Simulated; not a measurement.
# Ru2Zn6, a composed functional: a self-consistent calculation at fixed positions

Program: an electronic-structure code (development build), plane waves with its own PAW datasets. The cell is a slab in vacuum. It was generated, and needn't be a real material.

## Input

Lengths are in Å, energies in eV and positions fractional. Keys for the starting density, mixing and convergence are left out.

```yaml
crystal:
  lattice:
    - [8.016674, 0.0, 0.0]
    - [-0.82175, -3.576943, 0.0]
    - [0.0, 0.0, 20.30203553]
  atoms:
    - { symbol: Ru, position: [0.861846, 0.006975, 0.55904252] }
    - { symbol: Ru, position: [0.301496, 0.189881, 0.50853291] }
    - { symbol: Zn, position: [0.003925, 0.992358, 0.44345047] }
    - { symbol: Zn, position: [0.101689, 0.50079, 0.53683976] }
    - { symbol: Zn, position: [0.554503, 0.750529, 0.48595314] }
    - { symbol: Zn, position: [0.608765, 0.289562, 0.58132277] }
    - { symbol: Zn, position: [0.800479, 0.443452, 0.46898824] }
    - { symbol: Zn, position: [0.289849, 0.636419, 0.41867723] }
kpoints:
  mp_grid: { grid: [3, 5, 1], shift: [0.0, 0.5, 0.0] }
magnetization:
  spin_polarized: false
scf:
  occupations: { method: fermi_dirac, width: 0.0688 }
  lower_state_search: "off"
hamiltonian:
  pseudopotentials: { kind: paw }
  xc: { exchange: slater, correlation: pbe }
efield:
  axis: 3
  dipole_correction: true
  amplitude: -0.275
basis:
  ecutwfc: 420
```

## Result

- Free energy: -30687.5065 eV per cell, -3835.9383 eV per atom (its zero depends on the PAW datasets)
- Energy extrapolated to zero smearing: -30687.4568 eV per cell
- Valence electrons: 104
- k-points at the start of the run: 8
- Spin: not polarised

Electrons near each atom are the smooth valence density's integral over a sphere (radii in Å: Ru 1.40, Zn 1.40). The spheres may overlap, only waves up to 11 Å⁻¹ are summed, and the values aren't ionic charges.

| Atom | Electrons |
|---|---|
| Ru 1 | 14.98 |
| Ru 2 | 15.08 |
| Zn 3 | 11.30 |
| Zn 4 | 11.69 |
| Zn 5 | 11.30 |
| Zn 6 | 11.12 |
| Zn 7 | 11.40 |
| Zn 8 | 11.15 |

Long-wave Fourier components of the smooth valence density, as the integral over the cell of the density times exp(-iG·r), in electrons:

| h k l | d, Å | Re | Im |
|---|---|---|---|
| 0 0 1 | 20.302 | -97.4 | 1.91 |
| 0 0 2 | 10.151 | 79.6 | -3.26 |
| 1 0 0 | 7.813 | 6.57 | 0.95 |
| 1 0 1 | 7.292 | -14.5 | -1.92 |
| 1 0 -1 | 7.292 | 1.80 | 0.61 |
| 0 0 3 | 6.767 | -55.2 | 3.69 |
| 1 0 2 | 6.191 | 18.8 | 1.69 |
| 1 0 -2 | 6.191 | -7.77 | -2.05 |
| 1 0 3 | 5.115 | -17.5 | 0.00 |
| 1 0 -3 | 5.115 | 9.72 | 2.83 |
| 0 0 4 | 5.075 | 29.8 | -3.16 |
| 1 0 4 | 4.256 | 10.1 | -2.97 |
| 1 0 -4 | 4.256 | -7.67 | -2.75 |
| 0 0 5 | 4.060 | -8.42 | 1.90 |

This state isn't known to be the ground state.
